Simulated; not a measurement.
# YbB6, PBE: a self-consistent calculation at fixed positions

Program: an electronic-structure code (development build), plane waves with its own PAW datasets. The cell matches entry 2311005 of the Crystallography Open Database, at 1.030 times its volume per atom.

## Input

Lengths are in Å, energies in eV and positions fractional. Keys for the starting density, mixing and convergence are left out.

```yaml
crystal:
  lattice:
    - [4.18589332, 0.0, 0.0]
    - [0.0, 4.18589332, 0.0]
    - [0.0, 0.0, 4.18589332]
  atoms:
    - { symbol: Yb, position: [0.0, 0.0, 0.0] }
    - { symbol: B, position: [0.207, 0.5, 0.5] }
    - { symbol: B, position: [0.5, 0.207, 0.5] }
    - { symbol: B, position: [0.793, 0.5, 0.5] }
    - { symbol: B, position: [0.5, 0.793, 0.5] }
    - { symbol: B, position: [0.5, 0.5, 0.207] }
    - { symbol: B, position: [0.5, 0.5, 0.793] }
kpoints:
  mp_grid: { grid: [4, 4, 4], shift: [0.0, 0.0, 0.0] }
magnetization:
  spin_polarized: true
scf:
  occupations: { method: fermi_dirac }
hamiltonian:
  pseudopotentials: { kind: paw }
  xc: pbe
basis:
  ecutwfc: 420
```

## Result

- Free energy: -14733.2229 eV per cell, -2104.7461 eV per atom (its zero depends on the PAW datasets)
- Energy extrapolated to zero smearing: -14733.1897 eV per cell
- Valence electrons: 42
- k-points at the start of the run: 10
- Spin: collinear, with every site's spin moment under 0.01 μB

Electrons near each atom are the smooth valence density's integral over a sphere (radii in Å: Yb 1.40, B 1.15). The spheres may overlap, only waves up to 11 Å⁻¹ are summed, and the values aren't ionic charges.

| Atom | Electrons |
|---|---|
| Yb 1 | 21.91 |
| B 2 | 3.57 |
| B 3 | 3.57 |
| B 4 | 3.57 |
| B 5 | 3.57 |
| B 6 | 3.57 |
| B 7 | 3.57 |

Long-wave Fourier components of the smooth valence density, as its integral over the cell times exp(-iG·r), in electrons:

| h k l | d, Å | Re | Im |
|---|---|---|---|
| 0 0 1 | 4.186 | 12.0 | 0.00 |
| 0 1 0 | 4.186 | 12.0 | 0.00 |
| 1 0 0 | 4.186 | 12.0 | 0.00 |
| 0 1 1 | 2.960 | 17.6 | 0.00 |
| 0 1 -1 | 2.960 | 17.6 | 0.00 |
| 1 0 1 | 2.960 | 17.6 | 0.00 |
| 1 0 -1 | 2.960 | 17.6 | 0.00 |
| 1 1 0 | 2.960 | 17.6 | 0.00 |
| 1 -1 0 | 2.960 | 17.6 | 0.00 |
| 1 1 1 | 2.417 | 15.8 | 0.00 |
| 1 1 -1 | 2.417 | 15.8 | 0.00 |
| 1 -1 1 | 2.417 | 15.8 | 0.00 |
| 1 -1 -1 | 2.417 | 15.8 | 0.00 |
| 0 0 2 | 2.093 | 14.0 | 0.00 |

This state isn't known to be the ground state.
